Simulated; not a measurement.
# Ba2Fe2P2F2, r2SCAN: a self-consistent calculation at fixed positions

Program: an electronic-structure code (development build), plane waves with its own PAW datasets. The cell is a known structure type with other elements put in, then strained and with its atoms displaced. It was generated, and needn't be a real material.

## Input

Lengths are in Å, energies in eV and positions fractional. Keys for the starting density, mixing and convergence are left out.

```yaml
crystal:
  lattice:
    - [4.196104, -0.152284, 0.156774]
    - [-0.152284, 4.231909, 0.083788]
    - [0.356517, 0.190542, 9.362031]
  atoms:
    - { symbol: Ba, position: [0.233946, 0.246867, 0.337751] }
    - { symbol: Ba, position: [0.757791, 0.730632, 0.668118] }
    - { symbol: Fe, position: [0.251778, 0.740097, 0.995076], spin: 4.0 }
    - { symbol: Fe, position: [0.746477, 0.247994, 0.006237], spin: -4.0 }
    - { symbol: P, position: [0.758829, 0.762808, 0.139038] }
    - { symbol: P, position: [0.257128, 0.237577, 0.852051] }
    - { symbol: F, position: [0.259687, 0.749313, 0.499959] }
    - { symbol: F, position: [0.748849, 0.244823, 0.492917] }
kpoints:
  mp_grid: { grid: [4, 4, 2], shift: [0.5, 0.0, 0.5] }
magnetization:
  spin_polarized: true
scf:
  occupations: { method: fermi_dirac }
hamiltonian:
  pseudopotentials: { kind: paw }
  xc: r2scan
basis:
  ecutwfc: 500
```

## Result

- Free energy: -24048.1278 eV per cell, -3006.0160 eV per atom (its zero depends on the PAW datasets)
- Energy extrapolated to zero smearing: -24048.1041 eV per cell
- Valence electrons: 76
- k-points at the start of the run: 16
- Spin: collinear
- Total spin moment of the cell: about 0.0 μB

Electrons near each atom are the smooth valence density's integral over a sphere (radii in Å: Ba 1.40, Fe 1.40, P 1.39, F 0.96). The spheres may overlap, only waves up to 11 Å⁻¹ are summed, and the values aren't ionic charges. The spin moments are the program's own, from other spheres that don't overlap.

| Atom | Electrons | Spin moment, μB |
|---|---|---|
| Ba 1 | 7.38 | 0.00 |
| Ba 2 | 7.36 | 0.00 |
| Fe 3 | 15.36 | 2.97 |
| Fe 4 | 15.36 | -2.96 |
| P 5 | 4.62 | 0.00 |
| P 6 | 4.56 | 0.00 |
| F 7 | 6.75 | 0.00 |
| F 8 | 6.75 | 0.00 |

Long-wave Fourier components of the smooth valence density, as its integral over the cell times exp(-iG·r), in electrons:

| h k l | d, Å | Re | Im |
|---|---|---|---|
| 0 0 1 | 9.335 | 13.8 | -0.10 |
| 0 0 2 | 4.668 | 32.6 | 0.51 |
| 0 1 0 | 4.221 | -0.56 | -0.07 |
| 1 0 0 | 4.178 | -0.05 | 0.02 |
| 1 0 1 | 3.929 | -3.40 | -0.16 |
| 0 1 1 | 3.911 | -5.66 | -0.38 |
| 0 1 -1 | 3.783 | 4.92 | 0.90 |
| 1 0 -1 | 3.708 | 2.47 | 0.65 |
| 1 0 2 | 3.241 | 11.1 | -0.06 |
| 0 1 2 | 3.202 | 9.32 | 0.44 |
| 0 0 3 | 3.112 | 15.5 | -1.73 |
| 1 -1 0 | 3.087 | -23.3 | 0.73 |
| 0 1 -2 | 3.064 | -9.05 | -0.36 |
| 1 0 -2 | 3.000 | -11.5 | -0.04 |

This state isn't known to be the ground state.
